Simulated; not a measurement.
# Sb4Yb2Mg4, r2SCAN: a self-consistent calculation at fixed positions

Program: an electronic-structure code (development build), plane waves with its own PAW datasets. The cell matches entry 7222677 of the Crystallography Open Database, at 0.975 times its volume per atom.

## Input

Lengths are in Å, energies in eV and positions fractional. Keys for the starting density, mixing and convergence are left out.

```yaml
crystal:
  lattice:
    - [2.30564669, 3.99349907, 0.0]
    - [-2.30564669, 3.99349907, 7.47723701]
    - [4.61129338, 0.0, 7.47723701]
  atoms:
    - { symbol: Sb, position: [0.377355, 0.955945, 0.289345] }
    - { symbol: Sb, position: [0.877355, 0.455945, 0.789345] }
    - { symbol: Sb, position: [0.122645, 0.544055, 0.210655] }
    - { symbol: Sb, position: [0.622645, 0.044055, 0.710655] }
    - { symbol: Yb, position: [0.0, 0.0, 0.0] }
    - { symbol: Yb, position: [0.5, 0.5, 0.5] }
    - { symbol: Mg, position: [0.18415, 0.14915, 0.48255] }
    - { symbol: Mg, position: [0.68415, 0.64915, 0.98255] }
    - { symbol: Mg, position: [0.31585, 0.35085, 0.01745] }
    - { symbol: Mg, position: [0.81585, 0.85085, 0.51745] }
kpoints:
  mp_grid: { grid: [4, 3, 3], shift: [0.0, 0.0, 0.0] }
magnetization:
  spin_polarized: true
scf:
  occupations: { method: fermi_dirac, width: 0.13 }
hamiltonian:
  pseudopotentials: { kind: paw }
  xc: r2scan
basis:
  ecutwfc: 500
```

## Result

- Free energy: -61322.3601 eV per cell, -6132.2360 eV per atom (its zero depends on the PAW datasets)
- Energy extrapolated to zero smearing: -61322.2536 eV per cell
- Valence electrons: 148
- k-points at the start of the run: 19
- Spin: collinear, with every site's spin moment under 0.01 μB

Electrons near each atom are the smooth valence density's integral over a sphere (radii in Å: Sb 1.40, Yb 1.40, Mg 1.40). The spheres may overlap, only waves up to 11 Å⁻¹ are summed, and the values aren't ionic charges.

| Atom | Electrons |
|---|---|
| Sb 1 | 13.33 |
| Sb 2 | 13.33 |
| Sb 3 | 13.33 |
| Sb 4 | 13.33 |
| Yb 5 | 22.00 |
| Yb 6 | 22.00 |
| Mg 7 | 8.91 |
| Mg 8 | 8.91 |
| Mg 9 | 8.91 |
| Mg 10 | 8.91 |

Long-wave Fourier components of the smooth valence density, as its integral over the cell times exp(-iG·r), in electrons:

| h k l | d, Å | Re | Im |
|---|---|---|---|
| 0 1 1 | 7.477 | 21.0 | 0.00 |
| 1 0 1 | 3.994 | 0.04 | 0.00 |
| 1 1 0 | 3.994 | 0.03 | 0.00 |
| 0 1 -1 | 3.994 | -0.02 | 0.00 |
| 0 2 2 | 3.739 | -7.96 | 0.00 |
| 1 0 -1 | 3.523 | 61.3 | 0.00 |
| 1 -1 0 | 3.523 | 29.6 | 0.00 |
| 1 1 2 | 3.523 | 61.3 | 0.00 |
| 1 2 1 | 3.523 | 29.6 | 0.00 |
| 0 0 2 | 3.523 | 29.6 | 0.00 |
| 0 2 0 | 3.523 | 61.3 | 0.00 |
| 1 -2 -1 | 2.729 | 23.6 | 0.00 |
| 1 -1 -2 | 2.729 | 73.5 | 0.00 |
| 1 2 3 | 2.729 | 73.5 | 0.00 |

This state isn't known to be the ground state.
